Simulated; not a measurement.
# Ru3TmB2, PBE with spin-orbit coupling: a self-consistent calculation at fixed positions

Program: an electronic-structure code (development build), plane waves with its own PAW datasets. The cell matches entry 1510823 of the Crystallography Open Database, at 1.017 times its volume per atom.

## Input

Lengths are in Å, energies in eV and positions fractional. Keys for the starting density, mixing and convergence are left out.

```yaml
crystal:
  lattice:
    - [2.745605, 4.755522, 0.0]
    - [-2.745605, 4.755522, 0.0]
    - [0.0, 0.0, 3.028662]
  atoms:
    - { symbol: Ru, position: [0.5, 0.5, 0.5], spin: 2, spin_axis: [0.5, 0.86603, 0.0] }
    - { symbol: Ru, position: [0.5, 0.0, 0.5], spin: 2, spin_axis: [0.5, 0.86603, 0.0] }
    - { symbol: Ru, position: [0.0, 0.5, 0.5], spin: 2, spin_axis: [0.5, 0.86603, 0.0] }
    - { symbol: Tm, position: [0.0, 0.0, 0.0], spin: 2, spin_axis: [0.5, 0.86603, 0.0] }
    - { symbol: B, position: [0.3333, 0.3334, 0.0] }
    - { symbol: B, position: [0.6666, 0.6667, 0.0] }
kpoints:
  mp_grid: { grid: [4, 4, 6], shift: [0.0, 0.0, 0.5] }
magnetization:
  noncollinear: true
  spin_orbit: true
scf:
  occupations: { method: methfessel_paxton, width: 0.2521 }
hamiltonian:
  pseudopotentials: { kind: paw_fr }
  xc: pbe
basis:
  ecutwfc: 420
```

## Result

- Free energy: -30881.6945 eV per cell, -5146.9491 eV per atom (its zero depends on the PAW datasets)
- Energy extrapolated to zero smearing: -30881.6874 eV per cell
- Valence electrons: 77
- k-points at the start of the run: 60
- Spin: spinor wavefunctions
- Total spin moment of the cell: about (0.6, 1.1, 0.0) μB

Electrons near each atom are the smooth valence density's integral over a sphere (radii in Å: Ru 1.40, Tm 1.40, B 1.15). The spheres may overlap, only waves up to 11 Å⁻¹ are summed, and the values aren't ionic charges. The spin moments are the program's own, under a smooth weight round each atom that overlaps its neighbours', so an atom can show some of a neighbour's spin and they needn't add up to the total.

| Atom | Electrons | Spin moment (x, y, z), μB |
|---|---|---|
| Ru 1 | 15.51 | 0.01, 0.02, 0.00 |
| Ru 2 | 15.52 | 0.01, 0.01, 0.00 |
| Ru 3 | 15.51 | 0.01, 0.02, 0.00 |
| Tm 4 | 20.87 | 0.60, 1.04, 0.00 |
| B 5 | 3.14 | 0.00, 0.00, 0.00 |
| B 6 | 3.14 | 0.00, 0.00, 0.00 |

Long-wave Fourier components of the smooth valence density, as its integral over the cell times exp(-iG·r), in electrons:

| h k l | d, Å | Re | Im |
|---|---|---|---|
| 0 1 0 | 4.755 | 4.13 | 0.00 |
| 1 0 0 | 4.755 | 4.13 | 0.00 |
| 1 1 0 | 4.755 | 4.13 | 0.00 |
| 0 0 1 | 3.029 | -10.6 | 0.00 |
| 1 -1 0 | 2.746 | 8.21 | 0.00 |
| 1 2 0 | 2.746 | 8.21 | 0.00 |
| 2 1 0 | 2.746 | 8.21 | 0.00 |
| 0 1 1 | 2.555 | 21.3 | 0.00 |
| 0 1 -1 | 2.555 | 21.3 | 0.00 |
| 1 0 1 | 2.555 | 21.3 | 0.00 |
| 1 0 -1 | 2.555 | 21.3 | 0.00 |
| 1 1 1 | 2.555 | 21.3 | 0.00 |
| 1 1 -1 | 2.555 | 21.3 | 0.00 |
| 0 2 0 | 2.378 | 34.8 | 0.00 |

This state isn't known to be the ground state. An open f shell has many self-consistent states, and a run often ends in a higher one.
